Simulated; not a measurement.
# Ge4S4, r2SCAN: a self-consistent calculation at fixed positions

Program: an electronic-structure code (development build), plane waves with its own PAW datasets. The cell matches entry 1540751 of the Crystallography Open Database, at 0.995 times its volume per atom.

## Input

Lengths are in Å, energies in eV and positions fractional. Keys for the starting density, mixing and convergence are left out.

```yaml
crystal:
  lattice:
    - [10.40153393, 0.0, 0.0]
    - [0.0, 3.63354928, 0.0]
    - [0.0, 0.0, 4.28239737]
  atoms:
    - { symbol: Ge, position: [0.375, 0.25, 0.167] }
    - { symbol: Ge, position: [0.125, 0.75, 0.667] }
    - { symbol: Ge, position: [0.875, 0.25, 0.333] }
    - { symbol: Ge, position: [0.625, 0.75, 0.833] }
    - { symbol: S, position: [0.139, 0.25, 0.111] }
    - { symbol: S, position: [0.361, 0.75, 0.611] }
    - { symbol: S, position: [0.639, 0.25, 0.389] }
    - { symbol: S, position: [0.861, 0.75, 0.889] }
kpoints:
  mp_grid: { grid: [2, 5, 4], shift: [0.5, 0.0, 0.0] }
magnetization:
  spin_polarized: false
scf:
  occupations: { method: fermi_dirac }
  lower_state_search: "off"
hamiltonian:
  pseudopotentials: { kind: paw }
  xc: r2scan
basis:
  ecutwfc: 500
```

## Result

- Free energy: -20835.7981 eV per cell, -2604.4748 eV per atom (its zero depends on the PAW datasets)
- Energy extrapolated to zero smearing: -20835.7912 eV per cell
- Valence electrons: 80
- k-points at the start of the run: 9
- Spin: not polarised

Electrons near each atom are the smooth valence density's integral over a sphere (radii in Å: Ge 1.40, S 1.32). The spheres may overlap, only waves up to 11 Å⁻¹ are summed, and the values aren't ionic charges.

| Atom | Electrons |
|---|---|
| Ge 1 | 12.58 |
| Ge 2 | 12.58 |
| Ge 3 | 12.58 |
| Ge 4 | 12.58 |
| S 5 | 5.31 |
| S 6 | 5.31 |
| S 7 | 5.31 |
| S 8 | 5.31 |

Long-wave Fourier components of the smooth valence density, as its integral over the cell times exp(-iG·r), in electrons:

| h k l | d, Å | Re | Im |
|---|---|---|---|
| 2 0 0 | 5.201 | -3.13 | 0.00 |
| 1 0 1 | 3.960 | -8.05 | 0.00 |
| 1 0 -1 | 3.960 | -8.05 | 0.00 |
| 2 0 1 | 3.306 | 27.2 | 0.00 |
| 2 0 -1 | 3.306 | -27.2 | 0.00 |
| 2 1 0 | 2.979 | 28.0 | 0.00 |
| 2 -1 0 | 2.979 | -28.0 | 0.00 |
| 0 1 1 | 2.771 | -37.5 | 0.00 |
| 0 1 -1 | 2.771 | 37.5 | 0.00 |
| 3 0 1 | 2.695 | 6.88 | 0.00 |
| 3 0 -1 | 2.695 | 6.88 | 0.00 |
| 1 1 1 | 2.677 | -17.7 | 0.00 |
| 1 1 -1 | 2.677 | -17.7 | 0.00 |
| 1 -1 1 | 2.677 | 17.7 | 0.00 |

This state isn't known to be the ground state.
